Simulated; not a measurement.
# CdMgC2S6Cl, PBE: a self-consistent calculation at fixed positions

Program: an electronic-structure code (development build), plane waves with its own PAW datasets. The cell is a crystal's, with a point defect. It was generated, and needn't be a real material.

## Input

Lengths are in Å, energies in eV and positions fractional. Keys for the starting density, mixing and convergence are left out.

```yaml
crystal:
  lattice:
    - [2.867148, 5.292206, 0.085808]
    - [-3.00365, 5.371016, -0.079096]
    - [0.22548, -3.550178, 6.533261]
  atoms:
    - { symbol: Cd, position: [0.057094, 0.997859, 0.014808] }
    - { symbol: Mg, position: [0.510786, 0.449032, 0.495417] }
    - { symbol: C, position: [0.206323, 0.293312, 0.703348] }
    - { symbol: C, position: [0.796582, 0.708403, 0.255979] }
    - { symbol: S, position: [0.747593, 0.713667, 0.796807] }
    - { symbol: S, position: [0.279282, 0.784464, 0.791041] }
    - { symbol: S, position: [0.74939, 0.380892, 0.868355] }
    - { symbol: S, position: [0.267291, 0.214597, 0.145951] }
    - { symbol: S, position: [0.708278, 0.21068, 0.182243] }
    - { symbol: S, position: [0.24529, 0.647774, 0.127065] }
    - { symbol: Cl, position: [0.991051, 0.549214, 0.521794] }
kpoints:
  mp_grid: { grid: [4, 4, 3], shift: [0.5, 0.0, 0.5] }
magnetization:
  spin_polarized: false
scf:
  occupations: { method: fermi_dirac }
  lower_state_search: "off"
hamiltonian:
  pseudopotentials: { kind: paw }
  xc: pbe
basis:
  ecutwfc: 420
```

## Result

- Free energy: -17151.0001 eV per cell, -1559.1818 eV per atom (its zero depends on the PAW datasets)
- Energy extrapolated to zero smearing: -17150.8516 eV per cell
- Valence electrons: 81
- k-points at the start of the run: 24
- Spin: not polarised

Electrons near each atom are the smooth valence density's integral over a sphere (radii in Å: Cd 1.40, Mg 1.40, C 1.06, S 1.32, Cl 1.28). The spheres may overlap, only waves up to 11 Å⁻¹ are summed, and the values aren't ionic charges.

| Atom | Electrons |
|---|---|
| Cd 1 | 20.01 |
| Mg 2 | 8.94 |
| C 3 | 3.03 |
| C 4 | 2.96 |
| S 5 | 5.19 |
| S 6 | 5.58 |
| S 7 | 5.17 |
| S 8 | 5.63 |
| S 9 | 5.25 |
| S 10 | 5.24 |
| Cl 11 | 6.23 |

Long-wave Fourier components of the smooth valence density, as its integral over the cell times exp(-iG·r), in electrons:

| h k l | d, Å | Re | Im |
|---|---|---|---|
| 0 0 1 | 6.528 | 16.7 | -0.14 |
| 1 1 -1 | 5.140 | 9.04 | -6.81 |
| 1 0 0 | 4.978 | 12.1 | -5.28 |
| 0 1 0 | 4.963 | -1.64 | -0.23 |
| 1 1 0 | 4.686 | 18.0 | -3.75 |
| 0 1 -1 | 4.683 | 31.4 | 4.61 |
| 1 0 -1 | 4.422 | 17.6 | -6.41 |
| 1 0 1 | 3.616 | 16.2 | -6.29 |
| 1 1 -2 | 3.601 | 14.9 | -1.69 |
| 0 1 1 | 3.480 | 20.1 | -2.64 |
| 0 0 2 | 3.264 | 12.3 | -6.38 |
| 0 1 -2 | 3.202 | 8.42 | -0.10 |
| 1 1 1 | 3.160 | 17.2 | -9.52 |
| 1 2 -1 | 3.075 | 16.6 | 0.95 |

This state isn't known to be the ground state.
